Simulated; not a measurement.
# NiF6Pt, r2SCAN: a self-consistent calculation at fixed positions

Program: an electronic-structure code (development build), plane waves with its own PAW datasets. The cell matches entry 1536617 of the Crystallography Open Database, at 1.043 times its volume per atom.

## Input

Lengths are in Å, energies in eV and positions fractional. Keys for the starting density, mixing and convergence are left out.

```yaml
crystal:
  lattice:
    - [2.49964332, 1.44317135, 4.62408663]
    - [-2.49964332, 1.44317135, 4.62408663]
    - [0.0, -2.8863427, 4.62408663]
  atoms:
    - { symbol: Ni, position: [0.5, 0.5, 0.5] }
    - { symbol: F, position: [0.242, 0.627, 0.882] }
    - { symbol: F, position: [0.882, 0.242, 0.627] }
    - { symbol: F, position: [0.627, 0.882, 0.242] }
    - { symbol: F, position: [0.758, 0.373, 0.118] }
    - { symbol: F, position: [0.118, 0.758, 0.373] }
    - { symbol: F, position: [0.373, 0.118, 0.758] }
    - { symbol: Pt, position: [0.0, 0.0, 0.0] }
kpoints:
  mp_grid: { grid: [4, 4, 4], shift: [0.5, 0.5, 0.5] }
magnetization:
  spin_polarized: true
scf:
  occupations: { method: cold, width: 0.0882 }
hamiltonian:
  pseudopotentials: { kind: paw }
  xc: r2scan
basis:
  ecutwfc: 500
```

## Result

- Free energy: -23237.7596 eV per cell, -2904.7199 eV per atom (its zero depends on the PAW datasets)
- Energy extrapolated to zero smearing: -23237.7596 eV per cell
- Valence electrons: 78
- k-points at the start of the run: 12
- Spin: collinear
- Total spin moment of the cell: about 2.0 μB

Electrons near each atom are the smooth valence density's integral over a sphere (radii in Å: Ni 1.38, F 0.96, Pt 1.40). The spheres may overlap, only waves up to 11 Å⁻¹ are summed, and the values aren't ionic charges. The spin moments are the program's own, from other spheres that don't overlap.

| Atom | Electrons | Spin moment, μB |
|---|---|---|
| Ni 1 | 17.58 | 1.70 |
| F 2 | 6.77 | 0.03 |
| F 3 | 6.77 | 0.03 |
| F 4 | 6.77 | 0.03 |
| F 5 | 6.77 | 0.03 |
| F 6 | 6.77 | 0.03 |
| F 7 | 6.77 | 0.03 |
| Pt 8 | 17.65 | 0.04 |

Long-wave Fourier components of the smooth valence density, as its integral over the cell times exp(-iG·r), in electrons:

| h k l | d, Å | Re | Im |
|---|---|---|---|
| 1 1 1 | 4.624 | -1.31 | 0.00 |
| 0 0 1 | 4.133 | -0.74 | 0.00 |
| 0 1 0 | 4.133 | -0.74 | 0.00 |
| 1 0 0 | 4.133 | -0.74 | 0.00 |
| 0 1 1 | 3.673 | 31.3 | 0.00 |
| 1 0 1 | 3.673 | 31.3 | 0.00 |
| 1 1 0 | 3.673 | 31.3 | 0.00 |
| 1 1 2 | 2.707 | 18.3 | 0.00 |
| 1 2 1 | 2.707 | 18.3 | 0.00 |
| 2 1 1 | 2.707 | 18.3 | 0.00 |
| 0 1 -1 | 2.500 | 7.22 | 0.00 |
| 1 0 -1 | 2.500 | 7.22 | 0.00 |
| 1 -1 0 | 2.500 | 7.22 | 0.00 |
| 1 2 2 | 2.336 | -4.39 | 0.00 |

This state isn't known to be the ground state.
